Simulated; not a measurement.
# Sn2O4, r2SCAN: a self-consistent calculation at fixed positions

Program: an electronic-structure code (development build), plane waves with its own PAW datasets. The cell matches entry 1000062 of the Crystallography Open Database, at 0.984 times its volume per atom.

## Input

Lengths are in Å, energies in eV and positions fractional. Keys for the starting density, mixing and convergence are left out.

```yaml
crystal:
  lattice:
    - [4.71271616, 0.0, 0.0]
    - [0.0, 4.71271616, 0.0]
    - [0.0, 0.0, 3.16949558]
  atoms:
    - { symbol: Sn, position: [0.0, 0.0, 0.0] }
    - { symbol: Sn, position: [0.5, 0.5, 0.5] }
    - { symbol: O, position: [0.3071, 0.3071, 0.0] }
    - { symbol: O, position: [0.1929, 0.8071, 0.5] }
    - { symbol: O, position: [0.6929, 0.6929, 0.0] }
    - { symbol: O, position: [0.8071, 0.1929, 0.5] }
kpoints:
  mp_grid: { grid: [4, 4, 6], shift: [0.0, 0.0, 0.5] }
magnetization:
  spin_polarized: false
scf:
  occupations: { method: fermi_dirac, width: 0.0632 }
  lower_state_search: "off"
hamiltonian:
  pseudopotentials: { kind: paw }
  xc: r2scan
basis:
  ecutwfc: 500
```

## Result

- Free energy: -14352.3763 eV per cell, -2392.0627 eV per atom (its zero depends on the PAW datasets)
- Energy extrapolated to zero smearing: -14352.3763 eV per cell
- Valence electrons: 52
- k-points at the start of the run: 18
- Spin: not polarised

Electrons near each atom are the smooth valence density's integral over a sphere (radii in Å: Sn 1.40, O 0.95). The spheres may overlap, only waves up to 11 Å⁻¹ are summed, and the values aren't ionic charges.

| Atom | Electrons |
|---|---|
| Sn 1 | 12.77 |
| Sn 2 | 12.77 |
| O 3 | 5.84 |
| O 4 | 5.84 |
| O 5 | 5.84 |
| O 6 | 5.84 |

Long-wave Fourier components of the smooth valence density, as its integral over the cell times exp(-iG·r), in electrons:

| h k l | d, Å | Re | Im |
|---|---|---|---|
| 1 1 0 | 3.332 | 19.7 | 0.00 |
| 1 -1 0 | 3.332 | 19.7 | 0.00 |
| 0 1 1 | 2.630 | 8.55 | 0.00 |
| 0 1 -1 | 2.630 | 8.55 | 0.00 |
| 1 0 1 | 2.630 | 8.55 | 0.00 |
| 1 0 -1 | 2.630 | 8.55 | 0.00 |
| 0 2 0 | 2.356 | 1.83 | 0.00 |
| 2 0 0 | 2.356 | 1.83 | 0.00 |
| 1 1 1 | 2.297 | -12.8 | 0.00 |
| 1 1 -1 | 2.297 | -12.8 | 0.00 |
| 1 -1 1 | 2.297 | 12.8 | 0.00 |
| 1 -1 -1 | 2.297 | 12.8 | 0.00 |
| 1 2 0 | 2.108 | 8.12 | 0.00 |
| 1 -2 0 | 2.108 | -8.12 | 0.00 |

This state isn't known to be the ground state.
